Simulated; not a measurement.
# SbMn2Na3O6, PBE: a self-consistent calculation at fixed positions

Program: an electronic-structure code (development build), plane waves with its own PAW datasets. The cell matches entry 7700060 of the Crystallography Open Database, at 0.973 times its volume per atom.

## Input

Lengths are in Å, energies in eV and positions fractional. Keys for the starting density, mixing and convergence are left out.

```yaml
crystal:
  lattice:
    - [2.720239, 4.699378, 0.0]
    - [2.720239, -4.699378, 0.0]
    - [1.841191, 0.0, -5.351646]
  atoms:
    - { symbol: Sb, position: [0.0, 0.0, 0.0] }
    - { symbol: Mn, position: [0.6664, 0.3336, 0.0] }
    - { symbol: Mn, position: [0.3336, 0.6664, 0.0] }
    - { symbol: Na, position: [0.5, 0.5, 0.5] }
    - { symbol: Na, position: [0.8328, 0.1672, 0.5] }
    - { symbol: Na, position: [0.1672, 0.8328, 0.5] }
    - { symbol: O, position: [0.6316, 0.943, 0.2094] }
    - { symbol: O, position: [0.057, 0.3684, 0.7906] }
    - { symbol: O, position: [0.3684, 0.057, 0.7906] }
    - { symbol: O, position: [0.943, 0.6316, 0.2094] }
    - { symbol: O, position: [0.7579, 0.7579, 0.8039] }
    - { symbol: O, position: [0.2421, 0.2421, 0.1961] }
kpoints:
  mp_grid: { grid: [4, 4, 4], shift: [0.5, 0.5, 0.5] }
magnetization:
  spin_polarized: false
scf:
  occupations: { method: fermi_dirac }
  lower_state_search: "off"
hamiltonian:
  pseudopotentials: { kind: paw }
  xc: pbe
basis:
  ecutwfc: 420
```

## Result

- Free energy: -22145.7907 eV per cell, -1845.4826 eV per atom (its zero depends on the PAW datasets)
- Energy extrapolated to zero smearing: -22145.6157 eV per cell
- Valence electrons: 108
- k-points at the start of the run: 20
- Spin: not polarised

Electrons near each atom are the smooth valence density's integral over a sphere (radii in Å: Sb 1.40, Mn 1.40, Na 1.40, O 0.95). The spheres may overlap, only waves up to 11 Å⁻¹ are summed, and the values aren't ionic charges.

| Atom | Electrons |
|---|---|
| Sb 1 | 14.06 |
| Mn 2 | 14.44 |
| Mn 3 | 14.44 |
| Na 4 | 8.45 |
| Na 5 | 8.50 |
| Na 6 | 8.50 |
| O 7 | 5.70 |
| O 8 | 5.70 |
| O 9 | 5.70 |
| O 10 | 5.70 |
| O 11 | 5.71 |
| O 12 | 5.71 |

Long-wave Fourier components of the smooth valence density, as its integral over the cell times exp(-iG·r), in electrons:

| h k l | d, Å | Re | Im |
|---|---|---|---|
| 0 0 1 | 5.352 | 23.8 | 0.00 |
| 1 -1 0 | 4.699 | 1.47 | 0.00 |
| 0 1 0 | 4.513 | 2.01 | 0.00 |
| 1 0 0 | 4.513 | 2.01 | 0.00 |
| 0 1 1 | 4.069 | 0.63 | 0.00 |
| 1 0 1 | 4.069 | 0.63 | 0.00 |
| 1 -1 1 | 3.531 | 0.04 | 0.00 |
| 1 -1 -1 | 3.531 | 0.04 | 0.00 |
| 0 1 -1 | 3.048 | -1.88 | 0.00 |
| 1 0 -1 | 3.048 | -1.88 | 0.00 |
| 1 1 1 | 2.684 | 8.32 | 0.00 |
| 0 0 2 | 2.676 | 25.1 | 0.00 |
| 1 -2 0 | 2.676 | 4.92 | 0.00 |
| 2 -1 0 | 2.676 | 4.92 | 0.00 |

This state isn't known to be the ground state.
